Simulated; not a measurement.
# Nd4P3, a composed functional: a self-consistent calculation at fixed positions

Program: an electronic-structure code (development build), plane waves with its own PAW datasets. The cell is a crystal's, with a point defect. It was generated, and needn't be a real material.

## Input

Lengths are in Å, energies in eV and positions fractional. Keys for the starting density, mixing and convergence are left out.

```yaml
crystal:
  lattice:
    - [8.342331, 0.087581, -0.020753]
    - [2.023259, -5.906068, -0.021012]
    - [0.010377, -0.011119, -4.051101]
  atoms:
    - { symbol: Nd, position: [0.17287, 0.318729, 0.73431] }
    - { symbol: Nd, position: [0.670795, 0.309997, 0.748305] }
    - { symbol: Nd, position: [0.325852, 0.68791, 0.245354] }
    - { symbol: Nd, position: [0.82832, 0.690498, 0.244018] }
    - { symbol: P, position: [0.025767, 0.879228, 0.753512] }
    - { symbol: P, position: [0.52396, 0.88996, 0.747562] }
    - { symbol: P, position: [0.470431, 0.117106, 0.237296] }
kpoints:
  mp_grid: { grid: [3, 3, 5], shift: [0.0, 0.0, 0.5] }
magnetization:
  spin_polarized: false
scf:
  occupations: { method: fermi_dirac, width: 0.0813 }
  lower_state_search: "off"
hamiltonian:
  pseudopotentials: { kind: paw }
  xc:
    exchange: { pbe: { weight: 1.0, kappa: 0.844, mu: 0.2674 } }
    correlation: lyp
basis:
  ecutwfc: 420
```

## Result

- Free energy: -31800.1417 eV per cell, -4542.8774 eV per atom (its zero depends on the PAW datasets)
- Energy extrapolated to zero smearing: -31799.5128 eV per cell
- Valence electrons: 71
- k-points at the start of the run: 23
- Spin: not polarised

Electrons near each atom are the smooth valence density's integral over a sphere (radii in Å: Nd 1.40, P 1.39). The spheres may overlap, only waves up to 11 Å⁻¹ are summed, and the values aren't ionic charges.

| Atom | Electrons |
|---|---|
| Nd 1 | 11.52 |
| Nd 2 | 11.52 |
| Nd 3 | 11.52 |
| Nd 4 | 11.52 |
| P 5 | 4.38 |
| P 6 | 4.53 |
| P 7 | 4.53 |

Long-wave Fourier components of the smooth valence density, as its integral over the cell times exp(-iG·r), in electrons:

| h k l | d, Å | Re | Im |
|---|---|---|---|
| 1 0 0 | 7.920 | -4.20 | -1.03 |
| 0 1 0 | 5.927 | -8.33 | 2.86 |
| 1 1 0 | 5.677 | -3.29 | 3.35 |
| 1 -1 0 | 4.160 | -2.13 | -2.41 |
| 0 0 1 | 4.051 | -0.11 | 2.99 |
| 2 0 0 | 3.960 | -11.3 | -0.87 |
| 2 1 0 | 3.908 | -11.0 | 1.37 |
| 1 0 1 | 3.611 | -0.85 | 2.93 |
| 1 0 -1 | 3.602 | 0.06 | -1.65 |
| 0 1 1 | 3.353 | 23.2 | 2.55 |
| 0 1 -1 | 3.336 | -22.5 | -0.35 |
| 1 1 1 | 3.309 | 1.23 | 1.96 |
| 1 1 -1 | 3.286 | -0.22 | -1.57 |
| 1 2 0 | 3.115 | -0.14 | 1.66 |

This state isn't known to be the ground state.
